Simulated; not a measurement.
# AgClF4, a composed functional: a self-consistent calculation at fixed positions

Program: an electronic-structure code (development build), plane waves with its own PAW datasets. The cell is a known structure type with other elements put in, then strained and with its atoms displaced. It was generated, and needn't be a real material.

## Input

Lengths are in Å, energies in eV and positions fractional. Keys for the starting density, mixing and convergence are left out.

```yaml
crystal:
  lattice:
    - [-0.060691, 3.734935, 3.540346]
    - [3.614642, -0.002024, 3.481679]
    - [3.527711, 3.589338, 0.084906]
  atoms:
    - { symbol: Ag, position: [0.464107, 0.532656, 0.499908] }
    - { symbol: Cl, position: [0.008501, 0.96995, 0.010985] }
    - { symbol: F, position: [0.136802, 0.134218, 0.090809] }
    - { symbol: F, position: [0.620734, 0.131969, 0.091253] }
    - { symbol: F, position: [0.129922, 0.145074, 0.574509] }
    - { symbol: F, position: [0.131079, 0.631211, 0.136446] }
kpoints:
  mp_grid: { grid: [4, 4, 5], shift: [0.5, 0.5, 0.0] }
magnetization:
  spin_polarized: false
scf:
  occupations: { method: fermi_dirac, width: 0.1066 }
  lower_state_search: "off"
hamiltonian:
  pseudopotentials: { kind: paw }
  xc: { exchange: r2scan, correlation: pbe }
basis:
  ecutwfc: 500
```

## Result

- Free energy: -11908.5062 eV per cell, -1984.7510 eV per atom (its zero depends on the PAW datasets)
- Energy extrapolated to zero smearing: -11908.4512 eV per cell
- Valence electrons: 54
- k-points at the start of the run: 40
- Spin: not polarised

Electrons near each atom are the smooth valence density's integral over a sphere (radii in Å: Ag 1.40, Cl 1.28, F 0.96). The spheres may overlap, only waves up to 11 Å⁻¹ are summed, and the values aren't ionic charges.

| Atom | Electrons |
|---|---|
| Ag 1 | 17.72 |
| Cl 2 | 9.19 |
| F 3 | 6.87 |
| F 4 | 6.81 |
| F 5 | 6.80 |
| F 6 | 7.05 |

Long-wave Fourier components of the smooth valence density, as its integral over the cell times exp(-iG·r), in electrons:

| h k l | d, Å | Re | Im |
|---|---|---|---|
| 1 0 0 | 4.226 | -2.39 | -13.0 |
| 1 1 1 | 4.138 | -2.53 | 9.17 |
| 0 1 0 | 4.135 | -2.33 | -5.75 |
| 0 0 1 | 4.007 | -2.02 | -8.72 |
| 1 0 1 | 3.659 | 15.0 | 2.58 |
| 0 1 1 | 3.599 | 19.1 | -2.48 |
| 1 1 0 | 3.466 | 16.5 | 0.91 |
| 1 -1 0 | 2.620 | 13.1 | 4.22 |
| 2 1 1 | 2.569 | 13.5 | 1.41 |
| 1 1 2 | 2.515 | 13.5 | -2.64 |
| 1 2 1 | 2.508 | 13.4 | 0.33 |
| 1 0 -1 | 2.486 | 12.7 | 3.89 |
| 0 1 -1 | 2.467 | 12.9 | -2.15 |
| 2 0 1 | 2.241 | -13.3 | -10.7 |

This state isn't known to be the ground state.
